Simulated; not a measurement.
# SeRb2Cl6, PBE: a self-consistent calculation at fixed positions

Program: an electronic-structure code (development build), plane waves with its own PAW datasets. The cell is disordered. It was generated, and needn't be a real material.

## Input

Lengths are in Å, energies in eV and positions fractional. Keys for the starting density, mixing and convergence are left out.

```yaml
crystal:
  lattice:
    - [6.828821, 0.546564, -0.049495]
    - [-0.046193, 6.076912, -0.527018]
    - [0.564506, -1.167397, 6.835311]
  atoms:
    - { symbol: Se, position: [0.468676, 0.495881, 0.391712] }
    - { symbol: Rb, position: [0.573643, 0.041998, 0.81755] }
    - { symbol: Rb, position: [0.035267, 0.301857, 0.164171] }
    - { symbol: Cl, position: [0.65341, 0.030742, 0.320851] }
    - { symbol: Cl, position: [0.937545, 0.620994, 0.808638] }
    - { symbol: Cl, position: [0.300501, 0.620795, 0.914365] }
    - { symbol: Cl, position: [0.238599, 0.878342, 0.361718] }
    - { symbol: Cl, position: [0.203469, 0.29388, 0.615776] }
    - { symbol: Cl, position: [0.63961, 0.627012, 0.071592] }
kpoints:
  mp_grid: { grid: [3, 3, 3], shift: [0.5, 0.5, 0.0] }
magnetization:
  spin_polarized: false
scf:
  occupations: { method: fermi_dirac }
  lower_state_search: "off"
hamiltonian:
  pseudopotentials: { kind: paw }
  xc: pbe
basis:
  ecutwfc: 420
```

## Result

- Free energy: -18484.6735 eV per cell, -2053.8526 eV per atom (its zero depends on the PAW datasets)
- Energy extrapolated to zero smearing: -18484.5758 eV per cell
- Valence electrons: 76
- k-points at the start of the run: 14
- Spin: not polarised

Electrons near each atom are the smooth valence density's integral over a sphere (radii in Å: Se 1.40, Rb 1.40, Cl 1.28). The spheres may overlap, only waves up to 11 Å⁻¹ are summed, and the values aren't ionic charges.

| Atom | Electrons |
|---|---|
| Se 1 | 14.50 |
| Rb 2 | 7.43 |
| Rb 3 | 7.44 |
| Cl 4 | 6.09 |
| Cl 5 | 6.09 |
| Cl 6 | 6.07 |
| Cl 7 | 6.04 |
| Cl 8 | 6.06 |
| Cl 9 | 6.05 |

Long-wave Fourier components of the smooth valence density, as the integral over the cell of the density times exp(-iG·r), in electrons:

| h k l | d, Å | Re | Im |
|---|---|---|---|
| 1 0 0 | 6.810 | -15.2 | -6.87 |
| 0 0 1 | 6.709 | -2.83 | -8.78 |
| 0 1 0 | 5.878 | -13.8 | 0.83 |
| 0 1 -1 | 5.125 | 2.24 | 3.63 |
| 1 0 1 | 4.987 | 8.68 | 14.6 |
| 1 1 0 | 4.664 | 0.84 | 2.30 |
| 1 0 -1 | 4.596 | 7.83 | 1.16 |
| 1 -1 0 | 4.262 | 4.52 | 10.9 |
| 1 1 -1 | 4.129 | -0.19 | 10.6 |
| 1 -1 1 | 4.062 | -4.57 | -6.59 |
| 0 1 1 | 3.945 | -1.50 | 8.57 |
| 1 1 1 | 3.587 | -16.5 | -17.9 |
| 2 0 0 | 3.405 | 8.01 | -6.71 |
| 0 0 2 | 3.354 | -4.30 | 16.7 |

This state isn't known to be the ground state.
